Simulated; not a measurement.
# OCF4, a composed functional: a self-consistent calculation at fixed positions

Program: an electronic-structure code (development build), plane waves with its own PAW datasets. The system is an isolated atom, molecule or cluster in a periodic box.

## Input

Lengths are in Å, energies in eV and positions fractional. Keys for the starting density, mixing and convergence are left out.

```yaml
crystal:
  lattice:
    - [10.358138, 0.0, 0.0]
    - [0.0, 10.876692, 0.0]
    - [0.0, 0.0, 10.588518]
  atoms:
    - { symbol: O, position: [0.543625851, 0.485785022, 0.601854931] }
    - { symbol: C, position: [0.497701115, 0.506805957, 0.474971248] }
    - { symbol: F, position: [0.584209628, 0.383754436, 0.605801418] }
    - { symbol: F, position: [0.597033858, 0.493534095, 0.394198582] }
    - { symbol: F, position: [0.441139867, 0.616245564, 0.45914977] }
    - { symbol: F, position: [0.402966142, 0.424863008, 0.447077112] }
kpoints:
  mp_grid: { grid: [1, 1, 1], shift: [0, 0, 0] }
magnetization:
  spin_polarized: false
scf:
  occupations: { method: fermi_dirac }
hamiltonian:
  pseudopotentials: { kind: paw }
  xc:
    exchange: pbe
    correlation: pbe
    exx: { coeff: 0.344, omega: 0.113 }
basis:
  ecutwfc: 420
```

## Result

- Free energy: -4042.9119 eV per cell, -673.8186 eV per atom (its zero depends on the PAW datasets)
- Valence electrons: 38
- k-points at the start of the run: 1
- Spin: not polarised

Electrons near each atom are the smooth valence density's integral over a sphere (radii in Å: O 0.95, C 1.06, F 0.96). The spheres may overlap, only waves up to 11 Å⁻¹ are summed, and the values aren't ionic charges.

| Atom | Electrons |
|---|---|
| O 1 | 6.42 |
| C 2 | 5.75 |
| F 3 | 7.24 |
| F 4 | 6.88 |
| F 5 | 6.88 |
| F 6 | 6.88 |

Long-wave Fourier components of the smooth valence density, as its integral over the cell times exp(-iG·r), in electrons:

| h k l | d, Å | Re | Im |
|---|---|---|---|
| 0 1 0 | 10.877 | -32.7 | -3.76 |
| 0 0 1 | 10.588 | -32.2 | -1.10 |
| 1 0 0 | 10.358 | -32.8 | 2.48 |
| 0 1 1 | 7.587 | 30.6 | 4.00 |
| 0 1 -1 | 7.587 | 24.6 | 1.09 |
| 1 1 0 | 7.501 | 30.6 | 0.14 |
| 1 -1 0 | 7.501 | 25.8 | -5.33 |
| 1 0 1 | 7.404 | 25.3 | -0.36 |
| 1 0 -1 | 7.404 | 30.3 | -1.35 |
| 1 1 1 | 6.121 | -26.8 | 0.11 |
| 1 1 -1 | 6.121 | -24.7 | -1.30 |
| 1 -1 1 | 6.121 | -17.7 | 0.59 |
| 1 -1 -1 | 6.121 | -26.3 | 5.17 |
| 0 2 0 | 5.438 | 20.0 | 6.39 |

This state isn't known to be the ground state.
